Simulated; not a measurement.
# CaK2C2O6, PBE: a self-consistent calculation at fixed positions

Program: an electronic-structure code (development build), plane waves with its own PAW datasets. The cell is disordered. It was generated, and needn't be a real material.

## Input

Lengths are in Å, energies in eV and positions fractional. Keys for the starting density, mixing and convergence are left out.

```yaml
crystal:
  lattice:
    - [5.709322, 0.361329, 0.097033]
    - [-0.116308, 4.951907, -0.073159]
    - [0.226379, 0.475344, 6.098892]
  atoms:
    - { symbol: Ca, position: [0.763249, 0.38256, 0.432023] }
    - { symbol: K, position: [0.564904, 0.18339, 0.952277] }
    - { symbol: K, position: [0.246223, 0.980769, 0.453382] }
    - { symbol: C, position: [0.806779, 0.888883, 0.30062] }
    - { symbol: C, position: [0.319069, 0.489679, 0.262083] }
    - { symbol: O, position: [0.031032, 0.084864, 0.877501] }
    - { symbol: O, position: [0.721332, 0.684833, 0.841438] }
    - { symbol: O, position: [0.568097, 0.706065, 0.170439] }
    - { symbol: O, position: [0.413519, 0.54567, 0.658545] }
    - { symbol: O, position: [0.686528, 0.89934, 0.593347] }
    - { symbol: O, position: [0.333556, 0.708034, 0.983873] }
kpoints:
  mp_grid: { grid: [3, 4, 3], shift: [0.5, 0.0, 0.0] }
magnetization:
  spin_polarized: false
scf:
  occupations: { method: fermi_dirac }
  lower_state_search: "off"
hamiltonian:
  pseudopotentials: { kind: paw }
  xc: pbe
basis:
  ecutwfc: 420
```

## Result

- Free energy: -8775.0212 eV per cell, -797.7292 eV per atom (its zero depends on the PAW datasets)
- Energy extrapolated to zero smearing: -8774.8617 eV per cell
- Valence electrons: 72
- k-points at the start of the run: 19
- Spin: not polarised

Electrons near each atom are the smooth valence density's integral over a sphere (radii in Å: Ca 1.40, K 1.40, C 1.06, O 0.95). The spheres may overlap, only waves up to 11 Å⁻¹ are summed, and the values aren't ionic charges.

| Atom | Electrons |
|---|---|
| Ca 1 | 8.40 |
| K 2 | 7.94 |
| K 3 | 7.91 |
| C 4 | 3.20 |
| C 5 | 3.12 |
| O 6 | 5.23 |
| O 7 | 5.23 |
| O 8 | 5.42 |
| O 9 | 5.31 |
| O 10 | 5.37 |
| O 11 | 5.23 |

Long-wave Fourier components of the smooth valence density, as its integral over the cell times exp(-iG·r), in electrons:

| h k l | d, Å | Re | Im |
|---|---|---|---|
| 0 0 1 | 6.100 | -1.15 | 2.24 |
| 1 0 0 | 5.708 | -16.3 | 7.71 |
| 0 1 0 | 4.941 | 2.32 | 8.34 |
| 1 0 1 | 4.290 | -5.20 | -2.28 |
| 1 0 -1 | 4.055 | -2.55 | -2.18 |
| 0 1 1 | 3.957 | 0.47 | 4.09 |
| 1 1 0 | 3.804 | 9.17 | -8.19 |
| 0 1 -1 | 3.732 | -0.32 | -0.41 |
| 1 -1 0 | 3.671 | 7.46 | 5.12 |
| 1 1 1 | 3.356 | -1.37 | 4.48 |
| 1 -1 -1 | 3.157 | 2.93 | -0.13 |
| 1 -1 1 | 3.134 | -0.78 | 9.06 |
| 1 1 -1 | 3.113 | 3.76 | 3.97 |
| 0 0 2 | 3.050 | 8.39 | 9.31 |

This state isn't known to be the ground state.
